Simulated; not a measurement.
# Mo2Ir2, r2SCAN: a self-consistent calculation at fixed positions

Program: an electronic-structure code (development build), plane waves with its own PAW datasets. The cell is a known structure type with other elements put in, at an estimated volume. It was generated, and needn't be a real material.

## Input

Lengths are in Å, energies in eV and positions fractional. Keys for the starting density, mixing and convergence are left out.

```yaml
crystal:
  lattice:
    - [4.23757376, 0.0, 0.0]
    - [0.0, 4.23757376, 0.0]
    - [0.0, 0.0, 3.55554991]
  atoms:
    - { symbol: Mo, position: [0.0, 0.5, 0.5] }
    - { symbol: Mo, position: [0.5, 0.0, 0.5] }
    - { symbol: Ir, position: [0.0, 0.0, 0.0] }
    - { symbol: Ir, position: [0.5, 0.5, 0.0] }
kpoints:
  mp_grid: { grid: [4, 4, 5], shift: [0.0, 0.0, 0.5] }
magnetization:
  spin_polarized: false
scf:
  occupations: { method: cold, width: 0.02 }
  lower_state_search: "off"
hamiltonian:
  pseudopotentials: { kind: paw }
  xc: r2scan
basis:
  ecutwfc: 500
```

## Result

- Free energy: -33832.3932 eV per cell, -8458.0983 eV per atom (its zero depends on the PAW datasets)
- Energy extrapolated to zero smearing: -33832.3930 eV per cell
- Valence electrons: 62
- k-points at the start of the run: 18
- Spin: not polarised

Electrons near each atom are the smooth valence density's integral over a sphere (radii in Å: Mo 1.40, Ir 1.40). The spheres may overlap, only waves up to 11 Å⁻¹ are summed, and the values aren't ionic charges.

| Atom | Electrons |
|---|---|
| Mo 1 | 12.63 |
| Mo 2 | 12.63 |
| Ir 3 | 16.06 |
| Ir 4 | 16.06 |

Long-wave Fourier components of the smooth valence density, as the integral over the cell of the density times exp(-iG·r), in electrons:

| h k l | d, Å | Re | Im |
|---|---|---|---|
| 0 0 1 | 3.555 | 4.97 | 0.00 |
| 1 1 0 | 2.996 | 4.63 | 0.00 |
| 1 -1 0 | 2.996 | 4.63 | 0.00 |
| 1 1 1 | 2.291 | 25.0 | 0.00 |
| 1 1 -1 | 2.291 | 25.0 | 0.00 |
| 1 -1 1 | 2.291 | 25.0 | 0.00 |
| 1 -1 -1 | 2.291 | 25.0 | 0.00 |
| 0 2 0 | 2.119 | 22.0 | 0.00 |
| 2 0 0 | 2.119 | 22.0 | 0.00 |
| 0 2 1 | 1.820 | 2.21 | 0.00 |
| 0 2 -1 | 1.820 | 2.21 | 0.00 |
| 2 0 1 | 1.820 | 2.21 | 0.00 |
| 2 0 -1 | 1.820 | 2.21 | 0.00 |
| 0 0 2 | 1.778 | 15.5 | 0.00 |

This state isn't known to be the ground state.
